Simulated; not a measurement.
# N2CeSr, BLYP: a self-consistent calculation at fixed positions

Program: an electronic-structure code (development build), plane waves with its own PAW datasets. The cell is strained, with displaced atoms. It was generated, and needn't be a real material.

## Input

Lengths are in Å, energies in eV and positions fractional. Keys for the starting density, mixing and convergence are left out.

```yaml
crystal:
  lattice:
    - [1.827607, 3.128182, -0.028509]
    - [-1.836228, 3.133159, -0.083345]
    - [-1.742724, 0.939308, 6.082872]
  atoms:
    - { symbol: "N", position: [0.228599, 0.524581, 0.70409] }
    - { symbol: "N", position: [0.774328, 0.47516, 0.292525] }
    - { symbol: Ce, position: [0.481847, 0.020194, 0.50175] }
    - { symbol: Sr, position: [0.998335, 0.994876, 0.992525] }
kpoints:
  mp_grid: { grid: [6, 6, 3], shift: [0.5, 0.5, 0.5] }
magnetization:
  spin_polarized: false
scf:
  occupations: { method: cold, width: 0.1278 }
  lower_state_search: "off"
hamiltonian:
  pseudopotentials: { kind: paw }
  xc: blyp
basis:
  ecutwfc: 420
```

## Result

- Free energy: -10927.1803 eV per cell, -2731.7951 eV per atom (its zero depends on the PAW datasets)
- Energy extrapolated to zero smearing: -10927.1803 eV per cell
- Valence electrons: 32
- k-points at the start of the run: 54
- Spin: not polarised

Electrons near each atom are the smooth valence density's integral over a sphere (radii in Å: N 1.02, Ce 1.40, Sr 1.40). The spheres may overlap, only waves up to 11 Å⁻¹ are summed, and the values aren't ionic charges.

| Atom | Electrons |
|---|---|
| N 1 | 4.80 |
| N 2 | 4.76 |
| Ce 3 | 9.45 |
| Sr 4 | 8.12 |

Long-wave Fourier components of the smooth valence density, as its integral over the cell times exp(-iG·r), in electrons:

| h k l | d, Å | Re | Im |
|---|---|---|---|
| 0 0 1 | 6.124 | -3.94 | 0.43 |
| 1 0 0 | 3.117 | 1.13 | -0.53 |
| 1 1 0 | 3.103 | 0.12 | 0.28 |
| 0 1 1 | 3.095 | 0.99 | 1.05 |
| 0 0 2 | 3.062 | 3.30 | 0.20 |
| 0 1 0 | 3.032 | 2.27 | -0.46 |
| 1 0 -1 | 2.980 | 2.14 | 0.55 |
| 1 1 1 | 2.931 | 2.23 | 0.29 |
| 1 1 -1 | 2.630 | 13.6 | -0.14 |
| 1 0 1 | 2.612 | 13.1 | 0.59 |
| 0 1 2 | 2.554 | 12.6 | 0.11 |
| 0 1 -1 | 2.451 | 2.90 | 0.29 |
| 1 0 -2 | 2.386 | 2.76 | -0.72 |
| 1 1 2 | 2.342 | 3.32 | 0.56 |

This state isn't known to be the ground state.
